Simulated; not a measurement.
# Mn2Cr4S8, PBE: a self-consistent calculation at fixed positions

Program: an electronic-structure code (development build), plane waves with its own PAW datasets. The cell matches entry 9012044 of the Crystallography Open Database, at 1.014 times its volume per atom.

## Input

Lengths are in Å, energies in eV and positions fractional. Keys for the starting density, mixing and convergence are left out.

```yaml
crystal:
  lattice:
    - [0.0, 5.079047, 5.079047]
    - [5.079047, 0.0, 5.079047]
    - [5.079047, 5.079047, 0.0]
  atoms:
    - { symbol: Mn, position: [0.0, 0.0, 0.0] }
    - { symbol: Mn, position: [0.25, 0.25, 0.25] }
    - { symbol: Cr, position: [0.625, 0.625, 0.625] }
    - { symbol: Cr, position: [0.125, 0.625, 0.625] }
    - { symbol: Cr, position: [0.625, 0.625, 0.125] }
    - { symbol: Cr, position: [0.625, 0.125, 0.625] }
    - { symbol: S, position: [0.3863, 0.3863, 0.3863] }
    - { symbol: S, position: [0.4089, 0.8637, 0.8637] }
    - { symbol: S, position: [0.3863, 0.3863, 0.8411] }
    - { symbol: S, position: [0.8637, 0.4089, 0.8637] }
    - { symbol: S, position: [0.8411, 0.3863, 0.3863] }
    - { symbol: S, position: [0.8637, 0.8637, 0.8637] }
    - { symbol: S, position: [0.3863, 0.8411, 0.3863] }
    - { symbol: S, position: [0.8637, 0.8637, 0.4089] }
kpoints:
  mp_grid: { grid: [3, 3, 3], shift: [0.0, 0.0, 0.0] }
magnetization:
  spin_polarized: false
scf:
  occupations: { method: fermi_dirac }
  lower_state_search: "off"
hamiltonian:
  pseudopotentials: { kind: paw }
  xc: pbe
basis:
  ecutwfc: 420
```

## Result

- Free energy: -28526.9633 eV per cell, -2037.6402 eV per atom (its zero depends on the PAW datasets)
- Energy extrapolated to zero smearing: -28526.4294 eV per cell
- Valence electrons: 134
- k-points at the start of the run: 4
- Spin: not polarised

Electrons near each atom are the smooth valence density's integral over a sphere (radii in Å: Mn 1.40, Cr 1.40, S 1.32). The spheres may overlap, only waves up to 11 Å⁻¹ are summed, and the values aren't ionic charges.

| Atom | Electrons |
|---|---|
| Mn 1 | 14.29 |
| Mn 2 | 14.29 |
| Cr 3 | 13.37 |
| Cr 4 | 13.37 |
| Cr 5 | 13.37 |
| Cr 6 | 13.37 |
| S 7 | 5.38 |
| S 8 | 5.38 |
| S 9 | 5.38 |
| S 10 | 5.38 |
| S 11 | 5.38 |
| S 12 | 5.38 |
| S 13 | 5.38 |
| S 14 | 5.38 |

Long-wave Fourier components of the smooth valence density, as its integral over the cell times exp(-iG·r), in electrons:

| h k l | d, Å | Re | Im |
|---|---|---|---|
| 0 0 1 | 5.865 | -6.99 | 6.99 |
| 0 1 0 | 5.865 | -6.99 | 6.99 |
| 1 0 0 | 5.865 | -6.99 | 6.99 |
| 1 1 1 | 5.865 | -6.99 | -6.99 |
| 0 1 -1 | 3.591 | 23.2 | 0.00 |
| 1 0 -1 | 3.591 | 23.2 | 0.00 |
| 1 1 2 | 3.591 | 23.2 | 0.00 |
| 1 2 1 | 3.591 | 23.2 | 0.00 |
| 1 -1 0 | 3.591 | 23.2 | 0.00 |
| 2 1 1 | 3.591 | 23.2 | 0.00 |
| 0 1 2 | 3.063 | 23.3 | 23.3 |
| 0 2 1 | 3.063 | 23.3 | 23.3 |
| 1 0 2 | 3.063 | 23.3 | 23.3 |
| 1 1 -1 | 3.063 | 23.3 | -23.3 |

This state isn't known to be the ground state.
